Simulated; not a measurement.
# Zn4P3, a composed functional: a self-consistent calculation at fixed positions

Program: an electronic-structure code (development build), plane waves with its own PAW datasets. The cell is a crystal's, with a point defect. It was generated, and needn't be a real material.

## Input

Lengths are in Å, energies in eV and positions fractional. Keys for the starting density, mixing and convergence are left out.

```yaml
crystal:
  lattice:
    - [4.061872, -0.01099, 0.032164]
    - [-0.01099, 4.088353, 0.019151]
    - [0.079781, 0.047504, 10.12401]
  atoms:
    - { symbol: Zn, position: [0.997345, 0.497894, 0.147308] }
    - { symbol: Zn, position: [0.493476, 0.939812, 0.15978] }
    - { symbol: Zn, position: [0.990436, 0.532268, 0.826871] }
    - { symbol: Zn, position: [0.450267, 0.079019, 0.843282] }
    - { symbol: P, position: [0.428211, 0.503452, 0.288757] }
    - { symbol: P, position: [0.517971, 0.563202, 0.695759] }
    - { symbol: P, position: [0.034941, 0.976797, 0.985023] }
kpoints:
  mp_grid: { grid: [5, 5, 2], shift: [0.0, 0.5, 0.5] }
magnetization:
  spin_polarized: false
scf:
  occupations: { method: fermi_dirac }
  lower_state_search: "off"
hamiltonian:
  pseudopotentials: { kind: paw }
  xc: { exchange: r2scan, correlation: pbe }
total_charge: 1
basis:
  ecutwfc: 500
```

## Result

- Free energy: -15580.8212 eV per cell, -2225.8316 eV per atom (its zero depends on the PAW datasets)
- Energy extrapolated to zero smearing: -15580.7472 eV per cell
- Valence electrons: 62
- k-points at the start of the run: 25
- Spin: not polarised

Electrons near each atom are the smooth valence density's integral over a sphere (radii in Å: Zn 1.40, P 1.39). The spheres may overlap, only waves up to 11 Å⁻¹ are summed, and the values aren't ionic charges.

| Atom | Electrons |
|---|---|
| Zn 1 | 11.21 |
| Zn 2 | 11.25 |
| Zn 3 | 11.26 |
| Zn 4 | 11.29 |
| P 5 | 4.32 |
| P 6 | 4.19 |
| P 7 | 4.56 |

Long-wave Fourier components of the smooth valence density, as its integral over the cell times exp(-iG·r), in electrons:

| h k l | d, Å | Re | Im |
|---|---|---|---|
| 0 0 1 | 10.123 | 26.6 | 1.17 |
| 0 0 2 | 5.061 | -19.3 | -1.14 |
| 0 1 0 | 4.088 | -4.28 | 2.39 |
| 1 0 0 | 4.061 | -2.10 | -4.20 |
| 0 1 1 | 3.803 | 7.21 | -0.34 |
| 1 0 1 | 3.790 | 4.26 | -0.51 |
| 0 1 -1 | 3.778 | -0.75 | 0.88 |
| 1 0 -1 | 3.749 | 3.44 | -3.26 |
| 0 0 3 | 3.374 | -29.6 | -2.64 |
| 0 1 2 | 3.195 | 11.7 | 0.62 |
| 1 0 2 | 3.192 | 7.03 | 0.80 |
| 0 1 -2 | 3.166 | 0.43 | -2.74 |
| 1 0 -2 | 3.143 | 2.12 | 1.21 |
| 1 -1 0 | 2.889 | -25.2 | -4.85 |

This state isn't known to be the ground state.
